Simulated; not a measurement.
# O2B2TeCl, PBE: a self-consistent calculation at fixed positions

Program: an electronic-structure code (development build), plane waves with its own PAW datasets. The cell is a crystal's, with a point defect. It was generated, and needn't be a real material.

## Input

Lengths are in Å, energies in eV and positions fractional. Keys for the starting density, mixing and convergence are left out.

```yaml
crystal:
  lattice:
    - [3.248156, 0.034329, -0.067293]
    - [0.034329, 3.153351, -0.071416]
    - [-0.178408, -0.189339, 8.337573]
  atoms:
    - { symbol: O, position: [0.028699, 0.565275, 0.256203] }
    - { symbol: O, position: [0.510397, 0.000258, 0.766815] }
    - { symbol: B, position: [0.996749, 0.067659, 0.996489] }
    - { symbol: B, position: [0.582274, 0.46586, 0.004356] }
    - { symbol: Te, position: [0.072907, 0.560623, 0.640376] }
    - { symbol: Cl, position: [0.439013, 0.930483, 0.356611] }
kpoints:
  mp_grid: { grid: [6, 6, 2], shift: [0.5, 0.0, 0.0] }
magnetization:
  spin_polarized: false
scf:
  occupations: { method: fermi_dirac }
  lower_state_search: "off"
hamiltonian:
  pseudopotentials: { kind: paw }
  xc: pbe
basis:
  ecutwfc: 420
```

## Result

- Free energy: -9493.5185 eV per cell, -1582.2531 eV per atom (its zero depends on the PAW datasets)
- Energy extrapolated to zero smearing: -9493.4715 eV per cell
- Valence electrons: 41
- k-points at the start of the run: 36
- Spin: not polarised

Electrons near each atom are the smooth valence density's integral over a sphere (radii in Å: O 0.95, B 1.15, Te 1.40, Cl 1.28). The spheres may overlap, only waves up to 11 Å⁻¹ are summed, and the values aren't ionic charges.

| Atom | Electrons |
|---|---|
| O 1 | 5.35 |
| O 2 | 5.47 |
| B 3 | 2.23 |
| B 4 | 2.23 |
| Te 5 | 13.85 |
| Cl 6 | 6.09 |

Long-wave Fourier components of the smooth valence density, as its integral over the cell times exp(-iG·r), in electrons:

| h k l | d, Å | Re | Im |
|---|---|---|---|
| 0 0 1 | 8.326 | -7.53 | 6.24 |
| 0 0 2 | 4.163 | -9.59 | -5.31 |
| 1 0 0 | 3.245 | 5.46 | -5.54 |
| 0 1 0 | 3.150 | -5.34 | 6.00 |
| 1 0 -1 | 3.067 | -4.94 | 3.83 |
| 0 1 -1 | 2.991 | 3.90 | -3.29 |
| 1 0 1 | 2.982 | -2.64 | 4.37 |
| 0 1 1 | 2.904 | 4.18 | -4.32 |
| 0 0 3 | 2.775 | 11.7 | 2.94 |
| 1 0 -2 | 2.612 | 1.86 | 11.9 |
| 0 1 -2 | 2.568 | -1.23 | -13.0 |
| 1 0 2 | 2.510 | -3.17 | -7.92 |
| 0 1 2 | 2.460 | 2.23 | 6.96 |
| 1 1 0 | 2.284 | -11.6 | 5.50 |

This state isn't known to be the ground state.
